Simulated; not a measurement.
# Al2F6, a composed functional: a self-consistent calculation at fixed positions

Program: an electronic-structure code (development build), plane waves with its own PAW datasets. The cell is strained, with displaced atoms. It was generated, and needn't be a real material.

## Input

Lengths are in Å, energies in eV and positions fractional. Keys for the starting density, mixing and convergence are left out.

```yaml
crystal:
  lattice:
    - [2.360619, 4.140526, -0.109609]
    - [-2.448439, 4.191229, -0.027243]
    - [-0.040113, -2.843812, 4.168495]
  atoms:
    - { symbol: Al, position: [0.986112, 0.993297, 0.005478] }
    - { symbol: F, position: [0.192373, 0.33591, 0.267673] }
    - { symbol: F, position: [0.756678, 0.192469, 0.257029] }
    - { symbol: F, position: [0.340516, 0.741458, 0.214233] }
    - { symbol: F, position: [0.78916, 0.631521, 0.723167] }
    - { symbol: F, position: [0.230294, 0.830672, 0.750168] }
    - { symbol: F, position: [0.700658, 0.20398, 0.742059] }
    - { symbol: Al, position: [0.489185, 0.469591, 0.454871] }
kpoints:
  mp_grid: { grid: [5, 5, 5], shift: [0.5, 0.5, 0.5] }
magnetization:
  spin_polarized: false
scf:
  occupations: { method: fermi_dirac, width: 0.0346 }
  lower_state_search: "off"
hamiltonian:
  pseudopotentials: { kind: paw }
  xc: { exchange: { pbe: 0.11, slater: 0.89 }, correlation: lyp }
basis:
  ecutwfc: 420
```

## Result

- Free energy: -5748.2282 eV per cell, -718.5285 eV per atom (its zero depends on the PAW datasets)
- Energy extrapolated to zero smearing: -5748.2282 eV per cell
- Valence electrons: 48
- k-points at the start of the run: 63
- Spin: not polarised

Electrons near each atom are the smooth valence density's integral over a sphere (radii in Å: Al 1.40, F 0.96). The spheres may overlap, only waves up to 11 Å⁻¹ are summed, and the values aren't ionic charges.

| Atom | Electrons |
|---|---|
| Al 1 | 5.52 |
| F 2 | 6.88 |
| F 3 | 6.87 |
| F 4 | 6.81 |
| F 5 | 6.83 |
| F 6 | 6.76 |
| F 7 | 6.82 |
| Al 8 | 6.85 |

Long-wave Fourier components of the smooth valence density, as the integral over the cell of the density times exp(-iG·r), in electrons:

| h k l | d, Å | Re | Im |
|---|---|---|---|
| 0 0 1 | 4.119 | -0.90 | -0.07 |
| 0 1 0 | 3.995 | -0.73 | -0.99 |
| 1 1 -1 | 3.986 | 0.45 | -0.88 |
| 1 0 0 | 3.859 | -0.52 | 0.92 |
| 1 0 -1 | 3.505 | 10.0 | -3.21 |
| 0 1 -1 | 3.454 | 10.5 | -0.21 |
| 1 1 0 | 3.401 | 11.1 | -1.45 |
| 1 1 -2 | 2.521 | -6.13 | 2.47 |
| 0 1 1 | 2.505 | -6.23 | 3.01 |
| 1 2 -1 | 2.427 | -6.23 | -2.49 |
| 1 0 1 | 2.420 | -8.71 | -0.66 |
| 1 -1 0 | 2.403 | -11.0 | 1.46 |
| 2 1 -1 | 2.381 | -13.7 | -3.02 |
| 1 0 -2 | 2.164 | -0.56 | -1.95 |

This state isn't known to be the ground state.
